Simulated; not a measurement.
# ScAu2InPb3Hf, PBE with spin-orbit coupling: a self-consistent calculation at fixed positions

Program: an electronic-structure code (development build), plane waves with its own PAW datasets. The cell is a stack of two films. It was generated, and needn't be a real material.

## Input

Lengths are in Å, energies in eV and positions fractional. Keys for the starting density, mixing and convergence are left out.

```yaml
crystal:
  lattice:
    - [4.679295, 0.051341, -0.030418]
    - [-0.051341, -4.790546, 0.02432]
    - [-0.058388, -0.046684, 9.320942]
  atoms:
    - { symbol: Sc, position: [0.121304, 0.537303, 0.263035] }
    - { symbol: Au, position: [0.585741, 0.530168, 0.081293] }
    - { symbol: Au, position: [0.118247, 0.033452, 0.094556] }
    - { symbol: In, position: [0.638497, 0.014351, 0.276466] }
    - { symbol: Pb, position: [0.879398, 0.702184, 0.557761] }
    - { symbol: Pb, position: [0.382535, 0.173939, 0.548645] }
    - { symbol: Pb, position: [0.860522, 0.174199, 0.813066] }
    - { symbol: Hf, position: [0.38645, 0.62489, 0.80355] }
kpoints:
  mp_grid: { grid: [4, 4, 2], shift: [0.0, 0.0, 0.0] }
magnetization:
  noncollinear: true
  spin_orbit: true
scf:
  occupations: { method: fermi_dirac }
hamiltonian:
  pseudopotentials: { kind: paw_fr }
  xc: pbe
basis:
  ecutwfc: 420
```

## Result

- Free energy: -85684.7570 eV per cell, -10710.5946 eV per atom (its zero depends on the PAW datasets)
- Energy extrapolated to zero smearing: -85684.6742 eV per cell
- Valence electrons: 130
- k-points at the start of the run: 20
- Spin: spinor wavefunctions, with every site's spin moment under 0.01 μB

Electrons near each atom are the smooth valence density's integral over a sphere (radii in Å: Sc 1.40, Au 1.40, In 1.40, Pb 1.40, Hf 1.40). The spheres may overlap, only waves up to 11 Å⁻¹ are summed, and the values aren't ionic charges.

| Atom | Electrons |
|---|---|
| Sc 1 | 9.42 |
| Au 2 | 17.82 |
| Au 3 | 17.79 |
| In 4 | 11.46 |
| Pb 5 | 12.11 |
| Pb 6 | 12.10 |
| Pb 7 | 12.08 |
| Hf 8 | 23.69 |

Long-wave Fourier components of the smooth valence density, as its integral over the cell times exp(-iG·r), in electrons:

| h k l | d, Å | Re | Im |
|---|---|---|---|
| 0 0 1 | 9.320 | 16.5 | 2.74 |
| 0 1 0 | 4.790 | -6.83 | 7.28 |
| 1 0 0 | 4.678 | -12.0 | -6.34 |
| 0 0 2 | 4.660 | -11.6 | -15.0 |
| 0 1 1 | 4.277 | -12.1 | -11.3 |
| 0 1 -1 | 4.243 | -0.61 | 12.8 |
| 1 0 -1 | 4.202 | -9.11 | 4.10 |
| 1 0 1 | 4.160 | 1.24 | -12.0 |
| 1 -1 0 | 3.383 | 15.4 | 8.88 |
| 0 1 2 | 3.357 | 3.53 | -10.9 |
| 0 1 -2 | 3.324 | 7.88 | -0.42 |
| 1 0 -2 | 3.322 | 4.84 | 9.20 |
| 1 1 0 | 3.311 | 19.8 | -2.56 |
| 1 0 2 | 3.281 | 4.24 | -2.14 |

This state isn't known to be the ground state.
